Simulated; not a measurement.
# LiOs3, PBE: a self-consistent calculation at fixed positions

Program: an electronic-structure code (development build), plane waves with its own PAW datasets. The cell is a known structure type with other elements put in, then strained and with its atoms displaced. It was generated, and needn't be a real material.

## Input

Lengths are in Å, energies in eV and positions fractional. Keys for the starting density, mixing and convergence are left out.

```yaml
crystal:
  lattice:
    - [-0.149614, 0.033002, 4.71823]
    - [2.676495, -0.016552, -0.085617]
    - [1.38613, 4.3698, -2.371204]
  atoms:
    - { symbol: Li, position: [0.969661, 0.010614, 0.989645] }
    - { symbol: Os, position: [0.490834, 0.524511, 0.990504] }
    - { symbol: Os, position: [0.061264, 0.271376, 0.511047] }
    - { symbol: Os, position: [0.554556, 0.758583, 0.484717] }
kpoints:
  mp_grid: { grid: [4, 7, 4], shift: [0.5, 0.0, 0.0] }
magnetization:
  spin_polarized: false
scf:
  occupations: { method: fermi_dirac }
  lower_state_search: "off"
hamiltonian:
  pseudopotentials: { kind: paw }
  xc: pbe
basis:
  ecutwfc: 420
```

## Result

- Free energy: -34357.1063 eV per cell, -8589.2766 eV per atom (its zero depends on the PAW datasets)
- Energy extrapolated to zero smearing: -34357.0450 eV per cell
- Valence electrons: 51
- k-points at the start of the run: 56
- Spin: not polarised

Electrons near each atom are the smooth valence density's integral over a sphere (radii in Å: Li 1.40, Os 1.40). The spheres may overlap, only waves up to 11 Å⁻¹ are summed, and the values aren't ionic charges.

| Atom | Electrons |
|---|---|
| Li 1 | 3.44 |
| Os 2 | 15.03 |
| Os 3 | 15.05 |
| Os 4 | 15.05 |

Long-wave Fourier components of the smooth valence density, as its integral over the cell times exp(-iG·r), in electrons:

| h k l | d, Å | Re | Im |
|---|---|---|---|
| 0 0 1 | 4.394 | -9.64 | 0.56 |
| 1 0 0 | 4.175 | -9.64 | -0.69 |
| 1 0 -1 | 4.129 | -9.93 | -1.02 |
| 0 1 0 | 2.565 | -6.28 | 1.09 |
| 0 1 1 | 2.549 | -3.82 | 0.55 |
| 1 0 1 | 2.503 | -5.11 | 1.05 |
| 1 0 -2 | 2.473 | -4.70 | 2.54 |
| 1 -1 -1 | 2.390 | 4.60 | -11.7 |
| 2 0 -1 | 2.355 | -1.66 | 9.93 |
| 1 1 0 | 2.264 | 2.28 | -11.6 |
| 0 0 2 | 2.197 | 19.2 | 1.23 |
| 1 -1 0 | 2.115 | 9.98 | 12.4 |
| 2 0 0 | 2.088 | 15.0 | -6.07 |
| 1 -1 -2 | 2.085 | 10.1 | 10.9 |

This state isn't known to be the ground state.
